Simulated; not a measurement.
# Mn2Ti2O6, PBE: a self-consistent calculation at fixed positions

Program: an electronic-structure code (development build), plane waves with its own PAW datasets. The cell matches entry 9005866 of the Crystallography Open Database, at 1.007 times its volume per atom.

## Input

Lengths are in Å, energies in eV and positions fractional. Keys for the starting density, mixing and convergence are left out.

```yaml
crystal:
  lattice:
    - [2.608259, 4.517635, 0.0]
    - [-2.608259, 4.517635, 0.0]
    - [-2.608259, 1.505875, 4.576775]
  atoms:
    - { symbol: Mn, position: [0.27616, 0.44768, 0.82848] }
    - { symbol: Mn, position: [0.77616, 0.44768, 0.32848] }
    - { symbol: Ti, position: [0.0, 0.0, 0.0] }
    - { symbol: Ti, position: [0.5, 0.0, 0.5] }
    - { symbol: O, position: [0.1235, 0.1558, 0.1902] }
    - { symbol: O, position: [0.7207, 0.9333, 0.1902] }
    - { symbol: O, position: [0.346, 0.5305, 0.1902] }
    - { symbol: O, position: [0.2207, 0.1558, 0.6902] }
    - { symbol: O, position: [0.846, 0.9333, 0.6902] }
    - { symbol: O, position: [0.6235, 0.5305, 0.6902] }
kpoints:
  mp_grid: { grid: [4, 5, 4], shift: [0.0, 0.0, 0.0] }
magnetization:
  spin_polarized: false
scf:
  occupations: { method: tetrahedron }
  lower_state_search: "off"
hamiltonian:
  pseudopotentials: { kind: paw }
  xc: pbe
basis:
  ecutwfc: 420
```

## Result

- Free energy: -16205.4307 eV per cell, -1620.5431 eV per atom (its zero depends on the PAW datasets)
- Valence electrons: 90
- k-points at the start of the run: 42
- Spin: not polarised

Electrons near each atom are the smooth valence density's integral over a sphere (radii in Å: Mn 1.40, Ti 1.40, O 0.95). The spheres may overlap, only waves up to 11 Å⁻¹ are summed, and the values aren't ionic charges.

| Atom | Electrons |
|---|---|
| Mn 1 | 14.27 |
| Mn 2 | 14.27 |
| Ti 3 | 11.98 |
| Ti 4 | 11.98 |
| O 5 | 5.70 |
| O 6 | 5.70 |
| O 7 | 5.70 |
| O 8 | 5.70 |
| O 9 | 5.70 |
| O 10 | 5.70 |

Long-wave Fourier components of the smooth valence density, as its integral over the cell times exp(-iG·r), in electrons:

| h k l | d, Å | Re | Im |
|---|---|---|---|
| 1 0 -1 | 3.774 | -0.32 | -9.80 |
| 0 1 0 | 3.774 | -0.32 | -9.80 |
| 1 1 1 | 3.774 | -0.32 | 9.80 |
| 0 1 2 | 2.733 | 24.4 | -13.3 |
| 1 0 1 | 2.733 | 24.4 | -13.3 |
| 1 1 -1 | 2.733 | 24.4 | 13.3 |
| 1 -1 -1 | 2.608 | 20.8 | 0.00 |
| 1 2 1 | 2.608 | 20.8 | 0.00 |
| 2 1 0 | 2.608 | 20.8 | 0.00 |
| 0 0 2 | 2.288 | -13.8 | -0.38 |
| 1 -1 0 | 2.266 | 14.8 | 5.85 |
| 1 -1 -2 | 2.266 | -14.8 | 5.85 |
| 2 1 1 | 2.266 | -14.8 | -5.85 |
| 1 2 0 | 2.266 | -14.8 | 5.85 |

This state isn't known to be the ground state.
